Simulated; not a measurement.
# YRh3B, PBE: a self-consistent calculation at fixed positions

Program: an electronic-structure code (development build), plane waves with its own PAW datasets. The cell is strained, with displaced atoms. It was generated, and needn't be a real material.

## Input

Lengths are in Å, energies in eV and positions fractional. Keys for the starting density, mixing and convergence are left out.

```yaml
crystal:
  lattice:
    - [4.149587, 0.007566, 0.02354]
    - [0.007566, 4.090651, -0.064911]
    - [0.02354, -0.064911, 4.118876]
  atoms:
    - { symbol: "Y", position: [0.016604, 0.968019, 0.000607] }
    - { symbol: Rh, position: [0.984216, 0.482906, 0.519708] }
    - { symbol: Rh, position: [0.503943, 0.99514, 0.511249] }
    - { symbol: Rh, position: [0.501156, 0.524546, 0.988824] }
    - { symbol: B, position: [0.477287, 0.470983, 0.450437] }
kpoints:
  mp_grid: { grid: [4, 5, 5], shift: [0.5, 0.0, 0.0] }
magnetization:
  spin_polarized: false
scf:
  occupations: { method: fermi_dirac }
  lower_state_search: "off"
hamiltonian:
  pseudopotentials: { kind: paw }
  xc: pbe
basis:
  ecutwfc: 420
```

## Result

- Free energy: -23216.6546 eV per cell, -4643.3309 eV per atom (its zero depends on the PAW datasets)
- Energy extrapolated to zero smearing: -23216.6034 eV per cell
- Valence electrons: 65
- k-points at the start of the run: 50
- Spin: not polarised

Electrons near each atom are the smooth valence density's integral over a sphere (radii in Å: Y 1.40, Rh 1.40, B 1.15). The spheres may overlap, only waves up to 11 Å⁻¹ are summed, and the values aren't ionic charges.

| Atom | Electrons |
|---|---|
| Y 1 | 9.12 |
| Rh 2 | 16.56 |
| Rh 3 | 16.61 |
| Rh 4 | 16.65 |
| B 5 | 3.64 |

Long-wave Fourier components of the smooth valence density, as its integral over the cell times exp(-iG·r), in electrons:

| h k l | d, Å | Re | Im |
|---|---|---|---|
| 1 0 0 | 4.149 | -8.07 | 0.69 |
| 0 0 1 | 4.117 | -7.78 | 2.84 |
| 0 1 0 | 4.089 | -7.84 | 2.08 |
| 0 1 -1 | 2.948 | -4.17 | 4.58 |
| 1 0 1 | 2.939 | -4.30 | -1.33 |
| 1 1 0 | 2.918 | -4.09 | -2.95 |
| 1 -1 0 | 2.907 | -4.41 | 0.59 |
| 1 0 -1 | 2.906 | -3.86 | -1.79 |
| 0 1 1 | 2.856 | -4.30 | 2.75 |
| 1 -1 1 | 2.409 | 28.2 | -1.79 |
| 1 1 -1 | 2.397 | 27.8 | 1.84 |
| 1 1 1 | 2.365 | 28.2 | -0.82 |
| 1 -1 -1 | 2.341 | 27.5 | 0.96 |
| 2 0 0 | 2.075 | 24.5 | 0.51 |

This state isn't known to be the ground state.
